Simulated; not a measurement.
# Ag4Si4Eu2, PBE: a self-consistent calculation at fixed positions

Program: an electronic-structure code (development build), plane waves with its own PAW datasets. The cell is strained, with displaced atoms. It was generated, and needn't be a real material.

## Input

Lengths are in Å, energies in eV and positions fractional. Keys for the starting density, mixing and convergence are left out.

```yaml
crystal:
  lattice:
    - [-2.028758, 6.144431, 5.017349]
    - [4.191251, 0.022864, 0.026758]
    - [2.074487, 2.128949, -5.098143]
  atoms:
    - { symbol: Ag, position: [0.372469, 0.297863, 0.83698] }
    - { symbol: Ag, position: [0.888628, 0.279842, 0.396425] }
    - { symbol: Ag, position: [0.133179, 0.724946, 0.641143] }
    - { symbol: Ag, position: [0.633427, 0.705185, 0.158472] }
    - { symbol: Si, position: [0.209798, 0.43221, 0.376044] }
    - { symbol: Si, position: [0.66946, 0.448449, 0.948031] }
    - { symbol: Si, position: [0.280889, 0.59401, 0.025061] }
    - { symbol: Si, position: [0.806996, 0.607712, 0.596472] }
    - { symbol: Eu, position: [0.992795, 0.00292, 0.008021], spin: 7.0 }
    - { symbol: Eu, position: [0.501257, 0.958697, 0.512915], spin: -7.0 }
kpoints:
  mp_grid: { grid: [3, 5, 4], shift: [0.5, 0.5, 0.0] }
magnetization:
  spin_polarized: true
scf:
  occupations: { method: fermi_dirac, width: 0.0242 }
hamiltonian:
  pseudopotentials: { kind: paw }
  xc: pbe
basis:
  ecutwfc: 420
```

## Result

- Free energy: -50438.1374 eV per cell, -5043.8137 eV per atom (its zero depends on the PAW datasets)
- Energy extrapolated to zero smearing: -50438.1338 eV per cell
- Valence electrons: 126
- k-points at the start of the run: 31
- Spin: collinear
- Total spin moment of the cell: about 0.0 μB

Electrons near each atom are the smooth valence density's integral over a sphere (radii in Å: Ag 1.40, Si 1.40, Eu 1.40). The spheres may overlap, only waves up to 11 Å⁻¹ are summed, and the values aren't ionic charges. The spin moments are the program's own, from other spheres that don't overlap.

| Atom | Electrons | Spin moment, μB |
|---|---|---|
| Ag 1 | 18.56 | 0.00 |
| Ag 2 | 18.37 | 0.00 |
| Ag 3 | 18.55 | 0.00 |
| Ag 4 | 18.59 | 0.00 |
| Si 5 | 3.66 | 0.00 |
| Si 6 | 4.19 | 0.00 |
| Si 7 | 4.12 | 0.00 |
| Si 8 | 3.59 | 0.00 |
| Eu 9 | 14.87 | 6.61 |
| Eu 10 | 14.89 | -6.58 |

Long-wave Fourier components of the smooth valence density, as the integral over the cell of the density times exp(-iG·r), in electrons:

| h k l | d, Å | Re | Im |
|---|---|---|---|
| 1 0 0 | 7.612 | 0.99 | -0.94 |
| 0 0 1 | 5.298 | -4.88 | 3.55 |
| 1 0 -1 | 5.090 | -35.9 | 1.42 |
| 0 1 0 | 3.893 | 3.00 | 3.84 |
| 1 0 1 | 3.858 | 24.7 | -1.62 |
| 1 -1 -1 | 3.858 | 26.8 | -0.85 |
| 2 0 0 | 3.806 | 16.4 | 0.26 |
| 0 1 1 | 3.691 | 1.48 | -0.46 |
| 1 -1 0 | 3.674 | 3.44 | 4.75 |
| 2 0 -1 | 3.626 | 2.72 | -1.37 |
| 1 1 0 | 3.290 | 1.77 | -2.81 |
| 2 -1 -1 | 3.236 | 0.77 | 5.59 |
| 1 1 1 | 2.960 | -26.1 | 6.68 |
| 2 -1 0 | 2.927 | -25.3 | 3.06 |

This state isn't known to be the ground state.
